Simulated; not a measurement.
# Ni4Th2, r2SCAN: a self-consistent calculation at fixed positions

Program: an electronic-structure code (development build), plane waves with its own PAW datasets. The cell is a known structure type with other elements put in, at an estimated volume. It was generated, and needn't be a real material.

## Input

Lengths are in Å, energies in eV and positions fractional. Keys for the starting density, mixing and convergence are left out.

```yaml
crystal:
  lattice:
    - [0.0, 3.735518, 3.735518]
    - [3.735518, 0.0, 3.735518]
    - [3.735518, 3.735518, 0.0]
  atoms:
    - { symbol: Ni, position: [0.625, 0.625, 0.625] }
    - { symbol: Ni, position: [0.125, 0.625, 0.625] }
    - { symbol: Ni, position: [0.625, 0.625, 0.125] }
    - { symbol: Ni, position: [0.625, 0.125, 0.625] }
    - { symbol: Th, position: [0.0, 0.0, 0.0] }
    - { symbol: Th, position: [0.25, 0.25, 0.25] }
kpoints:
  mp_grid: { grid: [4, 4, 4], shift: [0.0, 0.0, 0.0] }
magnetization:
  spin_polarized: false
scf:
  occupations: { method: fermi_dirac }
  lower_state_search: "off"
hamiltonian:
  pseudopotentials: { kind: paw }
  xc: r2scan
basis:
  ecutwfc: 500
```

## Result

- Free energy: -49871.8538 eV per cell, -8311.9756 eV per atom (its zero depends on the PAW datasets)
- Energy extrapolated to zero smearing: -49871.7517 eV per cell
- Valence electrons: 96
- k-points at the start of the run: 8
- Spin: not polarised

Electrons near each atom are the smooth valence density's integral over a sphere (radii in Å: Ni 1.38, Th 1.40). The spheres may overlap, only waves up to 11 Å⁻¹ are summed, and the values aren't ionic charges.

| Atom | Electrons |
|---|---|
| Ni 1 | 17.65 |
| Ni 2 | 17.65 |
| Ni 3 | 17.65 |
| Ni 4 | 17.65 |
| Th 5 | 8.81 |
| Th 6 | 8.81 |

Long-wave Fourier components of the smooth valence density, as the integral over the cell of the density times exp(-iG·r), in electrons:

| h k l | d, Å | Re | Im |
|---|---|---|---|
| 0 1 0 | 4.313 | -15.4 | 15.4 |
| 1 0 0 | 4.313 | -15.4 | 15.4 |
| 0 0 1 | 4.313 | -15.4 | 15.4 |
| 1 1 1 | 4.313 | -15.4 | -15.4 |
| 0 1 -1 | 2.641 | 5.53 | 0.00 |
| 1 0 -1 | 2.641 | 5.53 | 0.00 |
| 1 -1 0 | 2.641 | 5.53 | 0.00 |
| 1 2 1 | 2.641 | 5.53 | 0.00 |
| 2 1 1 | 2.641 | 5.53 | 0.00 |
| 1 1 2 | 2.641 | 5.53 | 0.00 |
| 0 2 1 | 2.253 | 18.0 | 18.0 |
| 1 -1 1 | 2.253 | 18.0 | -18.0 |
| 1 -1 -1 | 2.253 | 18.0 | 18.0 |
| 2 0 1 | 2.253 | 18.0 | 18.0 |

This state isn't known to be the ground state. Spin polarisation was switched off, and a magnetic state may lie much lower.
